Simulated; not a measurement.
# HgAs2Pt6, r2SCAN: a self-consistent calculation at fixed positions

Program: an electronic-structure code (development build), plane waves with its own PAW datasets. The cell is a known structure type with other elements put in, at an estimated volume. It was generated, and needn't be a real material.

## Input

Lengths are in Å, energies in eV and positions fractional. Keys for the starting density, mixing and convergence are left out.

```yaml
crystal:
  lattice:
    - [5.396865, 0.0, 0.0]
    - [-2.698432, 4.673826, 0.0]
    - [0.0, 0.0, 5.547192]
  atoms:
    - { symbol: Hg, position: [0.0, 0.0, 0.0] }
    - { symbol: As, position: [0.3333, 0.6667, 0.5] }
    - { symbol: As, position: [0.6667, 0.3333, 0.5] }
    - { symbol: Pt, position: [0.38, 0.0, 0.2955] }
    - { symbol: Pt, position: [0.0, 0.38, 0.2955] }
    - { symbol: Pt, position: [0.62, 0.62, 0.2955] }
    - { symbol: Pt, position: [0.0, 0.62, 0.7045] }
    - { symbol: Pt, position: [0.62, 0.0, 0.7045] }
    - { symbol: Pt, position: [0.38, 0.38, 0.7045] }
kpoints:
  mp_grid: { grid: [4, 4, 3], shift: [0.0, 0.0, 0.5] }
magnetization:
  spin_polarized: false
scf:
  occupations: { method: fermi_dirac, width: 0.0566 }
  lower_state_search: "off"
hamiltonian:
  pseudopotentials: { kind: paw }
  xc: r2scan
basis:
  ecutwfc: 500
```

## Result

- Free energy: -98756.5704 eV per cell, -10972.9523 eV per atom (its zero depends on the PAW datasets)
- Energy extrapolated to zero smearing: -98756.5605 eV per cell
- Valence electrons: 158
- k-points at the start of the run: 17
- Spin: not polarised

Electrons near each atom are the smooth valence density's integral over a sphere (radii in Å: Hg 1.40, As 1.40, Pt 1.40). The spheres may overlap, only waves up to 11 Å⁻¹ are summed, and the values aren't ionic charges.

| Atom | Electrons |
|---|---|
| Hg 1 | 19.00 |
| As 2 | 18.93 |
| As 3 | 18.93 |
| Pt 4 | 17.98 |
| Pt 5 | 17.98 |
| Pt 6 | 17.98 |
| Pt 7 | 17.98 |
| Pt 8 | 17.98 |
| Pt 9 | 17.98 |

Long-wave Fourier components of the smooth valence density, as its integral over the cell times exp(-iG·r), in electrons:

| h k l | d, Å | Re | Im |
|---|---|---|---|
| 0 0 1 | 5.547 | -35.0 | 0.00 |
| 0 1 0 | 4.674 | -9.44 | 0.00 |
| 1 0 0 | 4.674 | -9.44 | 0.00 |
| 1 -1 0 | 4.674 | -9.46 | 0.00 |
| 0 1 1 | 3.574 | 28.5 | 0.00 |
| 0 1 -1 | 3.574 | 28.5 | 0.00 |
| 1 0 1 | 3.574 | 28.5 | 0.00 |
| 1 0 -1 | 3.574 | 28.5 | 0.00 |
| 1 -1 1 | 3.574 | 28.5 | 0.00 |
| 1 -1 -1 | 3.574 | 28.5 | 0.00 |
| 0 0 2 | 2.774 | -19.8 | 0.00 |
| 1 1 0 | 2.698 | 2.71 | 0.00 |
| 1 -2 0 | 2.698 | 2.71 | 0.00 |
| 2 -1 0 | 2.698 | 2.71 | 0.00 |

This state isn't known to be the ground state.
